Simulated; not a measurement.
# Yb4Pt4Si4, PBE: a self-consistent calculation at fixed positions

Program: an electronic-structure code (development build), plane waves with its own PAW datasets. The cell is disordered. It was generated, and needn't be a real material.

## Input

Lengths are in Å, energies in eV and positions fractional. Keys for the starting density, mixing and convergence are left out.

```yaml
crystal:
  lattice:
    - [6.145694, -0.099116, 0.664671]
    - [-0.154025, 6.08222, 0.951482]
    - [0.337763, 0.564259, 5.974085]
  atoms:
    - { symbol: Yb, position: [0.840871, 0.339027, 0.148522] }
    - { symbol: Yb, position: [0.430078, 0.99752, 0.041466] }
    - { symbol: Yb, position: [0.505404, 0.572539, 0.473534] }
    - { symbol: Yb, position: [0.136489, 0.73938, 0.801471] }
    - { symbol: Pt, position: [0.411176, 0.451909, 0.051517] }
    - { symbol: Pt, position: [0.660006, 0.049275, 0.583716] }
    - { symbol: Pt, position: [0.002713, 0.927258, 0.372479] }
    - { symbol: Pt, position: [0.310572, 0.166743, 0.437466] }
    - { symbol: Si, position: [0.089577, 0.164515, 0.837914] }
    - { symbol: Si, position: [0.827326, 0.371458, 0.699469] }
    - { symbol: Si, position: [0.803001, 0.80443, 0.11592] }
    - { symbol: Si, position: [0.708216, 0.680101, 0.795925] }
kpoints:
  mp_grid: { grid: [3, 3, 3], shift: [0.0, 0.0, 0.5] }
magnetization:
  spin_polarized: false
scf:
  occupations: { method: fermi_dirac }
  lower_state_search: "off"
hamiltonian:
  pseudopotentials: { kind: paw }
  xc: pbe
basis:
  ecutwfc: 420
```

## Result

- Free energy: -107818.3081 eV per cell, -8984.8590 eV per atom (its zero depends on the PAW datasets)
- Energy extrapolated to zero smearing: -107818.0923 eV per cell
- Valence electrons: 184
- k-points at the start of the run: 14
- Spin: not polarised

Electrons near each atom are the smooth valence density's integral over a sphere (radii in Å: Yb 1.40, Pt 1.40, Si 1.40). The spheres may overlap, only waves up to 11 Å⁻¹ are summed, and the values aren't ionic charges.

| Atom | Electrons |
|---|---|
| Yb 1 | 22.34 |
| Yb 2 | 22.31 |
| Yb 3 | 22.29 |
| Yb 4 | 22.39 |
| Pt 5 | 17.20 |
| Pt 6 | 17.30 |
| Pt 7 | 17.24 |
| Pt 8 | 17.27 |
| Si 9 | 3.57 |
| Si 10 | 3.76 |
| Si 11 | 3.75 |
| Si 12 | 4.11 |

Long-wave Fourier components of the smooth valence density, as its integral over the cell times exp(-iG·r), in electrons:

| h k l | d, Å | Re | Im |
|---|---|---|---|
| 1 0 0 | 6.088 | -23.1 | -9.77 |
| 0 1 0 | 5.957 | 10.5 | -2.41 |
| 0 0 1 | 5.740 | -1.35 | -14.2 |
| 0 1 1 | 4.779 | -36.8 | -1.19 |
| 1 0 1 | 4.590 | 14.2 | -2.86 |
| 1 -1 0 | 4.407 | -6.79 | -16.7 |
| 1 1 0 | 4.123 | 23.1 | 2.02 |
| 1 1 1 | 3.936 | -34.8 | -8.90 |
| 1 0 -1 | 3.857 | -6.41 | -12.0 |
| 0 1 -1 | 3.694 | 18.5 | -6.21 |
| 1 -1 -1 | 3.604 | -38.7 | 9.05 |
| 1 -1 1 | 3.396 | -39.7 | -24.6 |
| 2 0 0 | 3.044 | 19.1 | 17.4 |
| 0 2 0 | 2.979 | 19.9 | -0.88 |

This state isn't known to be the ground state.
